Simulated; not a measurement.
# K4GeIrAs4, PBE: a self-consistent calculation at fixed positions

Program: an electronic-structure code (development build), plane waves with its own PAW datasets. The cell is a crystal's, with a point defect. It was generated, and needn't be a real material.

## Input

Lengths are in Å, energies in eV and positions fractional. Keys for the starting density, mixing and convergence are left out.

```yaml
crystal:
  lattice:
    - [0.079005, 0.013133, 6.576264]
    - [6.71911, -3.310015, 3.361272]
    - [6.727792, 3.475859, -3.200896]
  atoms:
    - { symbol: K, position: [0.327194, 0.042541, 0.703241] }
    - { symbol: K, position: [0.684777, 0.980793, 0.31068] }
    - { symbol: K, position: [0.124777, 0.698998, 0.98848] }
    - { symbol: K, position: [0.788452, 0.330003, 0.959286] }
    - { symbol: Ge, position: [0.26975, 0.490442, 0.514941] }
    - { symbol: Ir, position: [0.728665, 0.51593, 0.490211] }
    - { symbol: As, position: [0.294638, 0.769267, 0.425474] }
    - { symbol: As, position: [0.651615, 0.238342, 0.572086] }
    - { symbol: As, position: [0.209369, 0.412913, 0.791484] }
    - { symbol: As, position: [0.842216, 0.564367, 0.208701] }
kpoints:
  mp_grid: { grid: [4, 3, 3], shift: [0.5, 0.5, 0.5] }
magnetization:
  spin_polarized: false
scf:
  occupations: { method: fermi_dirac }
  lower_state_search: "off"
hamiltonian:
  pseudopotentials: { kind: paw }
  xc: pbe
basis:
  ecutwfc: 420
```

## Result

- Free energy: -41807.9049 eV per cell, -4180.7905 eV per atom (its zero depends on the PAW datasets)
- Energy extrapolated to zero smearing: -41807.8163 eV per cell
- Valence electrons: 127
- k-points at the start of the run: 18
- Spin: not polarised

Electrons near each atom are the smooth valence density's integral over a sphere (radii in Å: K 1.40, Ge 1.40, Ir 1.40, As 1.40). The spheres may overlap, only waves up to 11 Å⁻¹ are summed, and the values aren't ionic charges.

| Atom | Electrons |
|---|---|
| K 1 | 7.87 |
| K 2 | 7.85 |
| K 3 | 7.85 |
| K 4 | 7.87 |
| Ge 5 | 13.43 |
| Ir 6 | 15.86 |
| As 7 | 14.25 |
| As 8 | 14.26 |
| As 9 | 14.09 |
| As 10 | 13.97 |

Long-wave Fourier components of the smooth valence density, as its integral over the cell times exp(-iG·r), in electrons:

| h k l | d, Å | Re | Im |
|---|---|---|---|
| 0 1 1 | 6.720 | 36.7 | -0.85 |
| 0 0 1 | 6.128 | -34.7 | 2.72 |
| 0 1 0 | 6.005 | -39.8 | -1.59 |
| 1 1 0 | 5.963 | 3.08 | 5.52 |
| 1 0 -1 | 5.851 | -0.43 | 5.39 |
| 1 0 0 | 4.734 | -3.38 | 0.35 |
| 1 1 -1 | 4.717 | -2.87 | -0.27 |
| 1 1 1 | 3.935 | -25.5 | 0.56 |
| 1 0 -2 | 3.862 | -21.8 | 0.92 |
| 1 2 0 | 3.860 | 16.7 | 3.05 |
| 1 -1 -1 | 3.809 | 13.0 | -4.34 |
| 0 1 2 | 3.785 | -29.5 | 3.96 |
| 1 2 1 | 3.744 | 6.36 | -7.17 |
| 0 2 1 | 3.698 | -22.7 | -1.51 |

This state isn't known to be the ground state.
